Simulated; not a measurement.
# ErYbNi2Al4, PBE: a self-consistent calculation at fixed positions

Program: an electronic-structure code (development build), plane waves with its own PAW datasets. The cell is a crystal's, with a point defect. It was generated, and needn't be a real material.

## Input

Lengths are in Å, energies in eV and positions fractional. Keys for the starting density, mixing and convergence are left out.

```yaml
crystal:
  lattice:
    - [3.979673, 0.020303, 0.006627]
    - [1.96499, -4.875496, 0.024433]
    - [-0.011193, 0.029148, -6.704652]
  atoms:
    - { symbol: Er, position: [0.438991, 0.113426, 0.73843] }
    - { symbol: Yb, position: [0.565554, 0.894267, 0.253295] }
    - { symbol: Ni, position: [0.720228, 0.561214, 0.749151] }
    - { symbol: Ni, position: [0.254473, 0.461719, 0.244346] }
    - { symbol: Al, position: [0.2006, 0.681927, 0.951437] }
    - { symbol: Al, position: [0.858548, 0.278198, 0.472563] }
    - { symbol: Al, position: [0.833554, 0.324037, 0.047641] }
    - { symbol: Al, position: [0.171494, 0.669753, 0.537937] }
kpoints:
  mp_grid: { grid: [5, 4, 3], shift: [0.0, 0.0, 0.5] }
magnetization:
  spin_polarized: false
scf:
  occupations: { method: fermi_dirac }
  lower_state_search: "off"
hamiltonian:
  pseudopotentials: { kind: paw }
  xc: pbe
basis:
  ecutwfc: 420
```

## Result

- Free energy: -39714.0539 eV per cell, -4964.2567 eV per atom (its zero depends on the PAW datasets)
- Energy extrapolated to zero smearing: -39713.6811 eV per cell
- Valence electrons: 94
- k-points at the start of the run: 31
- Spin: not polarised

Electrons near each atom are the smooth valence density's integral over a sphere (radii in Å: Er 1.40, Yb 1.40, Ni 1.38, Al 1.40). The spheres may overlap, only waves up to 11 Å⁻¹ are summed, and the values aren't ionic charges.

| Atom | Electrons |
|---|---|
| Er 1 | 20.19 |
| Yb 2 | 22.17 |
| Ni 3 | 18.08 |
| Ni 4 | 18.06 |
| Al 5 | 2.46 |
| Al 6 | 2.38 |
| Al 7 | 2.38 |
| Al 8 | 2.47 |

Long-wave Fourier components of the smooth valence density, as its integral over the cell times exp(-iG·r), in electrons:

| h k l | d, Å | Re | Im |
|---|---|---|---|
| 0 0 1 | 6.704 | -1.50 | -1.86 |
| 0 1 0 | 4.885 | -3.28 | 2.58 |
| 0 1 -1 | 3.965 | -14.2 | 2.09 |
| 0 1 1 | 3.932 | 10.4 | -0.93 |
| 1 0 0 | 3.699 | -33.2 | 0.72 |
| 1 1 0 | 3.672 | -36.6 | 0.59 |
| 0 0 2 | 3.352 | -58.8 | -2.82 |
| 1 0 1 | 3.239 | -13.8 | -0.99 |
| 1 0 -1 | 3.238 | 16.0 | 0.38 |
| 1 1 -1 | 3.230 | -16.6 | -2.37 |
| 1 1 1 | 3.212 | 19.3 | 2.60 |
| 0 1 -2 | 2.775 | 3.73 | -2.68 |
| 0 1 2 | 2.753 | -0.23 | -2.46 |
| 1 -1 0 | 2.533 | -3.52 | 3.13 |

This state isn't known to be the ground state.
